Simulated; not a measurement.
# Fe2S2, a composed functional: a self-consistent calculation at fixed positions

Program: an electronic-structure code (development build), plane waves with its own PAW datasets. The cell is strained, with displaced atoms. It was generated, and needn't be a real material.

## Input

Lengths are in Å, energies in eV and positions fractional. Keys for the starting density, mixing and convergence are left out.

```yaml
crystal:
  lattice:
    - [3.463484, 0.00416, -0.005233]
    - [-1.728139, 2.989114, 0.01238]
    - [-0.008753, 0.01886, 5.767825]
  atoms:
    - { symbol: Fe, position: [0.982141, 0.962068, 0.008154] }
    - { symbol: Fe, position: [0.04638, 0.931393, 0.477506] }
    - { symbol: S, position: [0.382235, 0.696936, 0.245979] }
    - { symbol: S, position: [0.71198, 0.327468, 0.743619] }
kpoints:
  mp_grid: { grid: [4, 4, 2], shift: [0, 0, 0] }
magnetization:
  spin_polarized: false
scf:
  occupations: { method: gaussian, width: 0.076 }
hamiltonian:
  pseudopotentials: { kind: paw }
  xc: { exchange: pbe, correlation: pbe, exx: { coeff: 0.425 } }
basis:
  ecutwfc: 420
```

## Result

The hybrid ran on the mesh above. Its free energy and density were then corrected to a 6×6×3 mesh, by adding the change that a PBE run showed between the two meshes.

- Free energy: -10763.8262 eV per cell, -2690.9566 eV per atom (its zero depends on the PAW datasets)
- Valence electrons: 44
- k-points at the start of the run: 20
- Spin: not polarised

Electrons near each atom are the smooth valence density's integral over a sphere (radii in Å: Fe 1.40, S 1.32). The spheres may overlap, only waves up to 11 Å⁻¹ are summed, and the values aren't ionic charges.

| Atom | Electrons |
|---|---|
| Fe 1 | 15.52 |
| Fe 2 | 15.60 |
| S 3 | 5.67 |
| S 4 | 5.49 |

Long-wave Fourier components of the smooth valence density, as the integral over the cell of the density times exp(-iG·r), in electrons:

| h k l | d, Å | Re | Im |
|---|---|---|---|
| 0 0 1 | 5.768 | 0.05 | -2.74 |
| 1 0 0 | 3.001 | 19.6 | -1.21 |
| 1 -1 0 | 2.994 | 16.8 | -8.29 |
| 0 1 0 | 2.991 | 19.3 | 7.65 |
| 0 0 2 | 2.884 | 16.8 | 1.66 |
| 1 -1 -1 | 2.664 | 0.49 | 8.17 |
| 1 0 1 | 2.663 | -3.34 | 3.21 |
| 0 1 1 | 2.662 | 5.35 | -4.00 |
| 1 0 -1 | 2.661 | 4.22 | 5.09 |
| 1 -1 1 | 2.651 | 4.88 | 3.39 |
| 0 1 -1 | 2.648 | -3.73 | 0.43 |
| 1 -1 -2 | 2.083 | 14.5 | -7.90 |
| 0 1 2 | 2.083 | 16.0 | 6.95 |
| 1 0 2 | 2.080 | 18.4 | -0.15 |

This state isn't known to be the ground state. Spin polarisation was switched off, and a magnetic state may lie much lower.
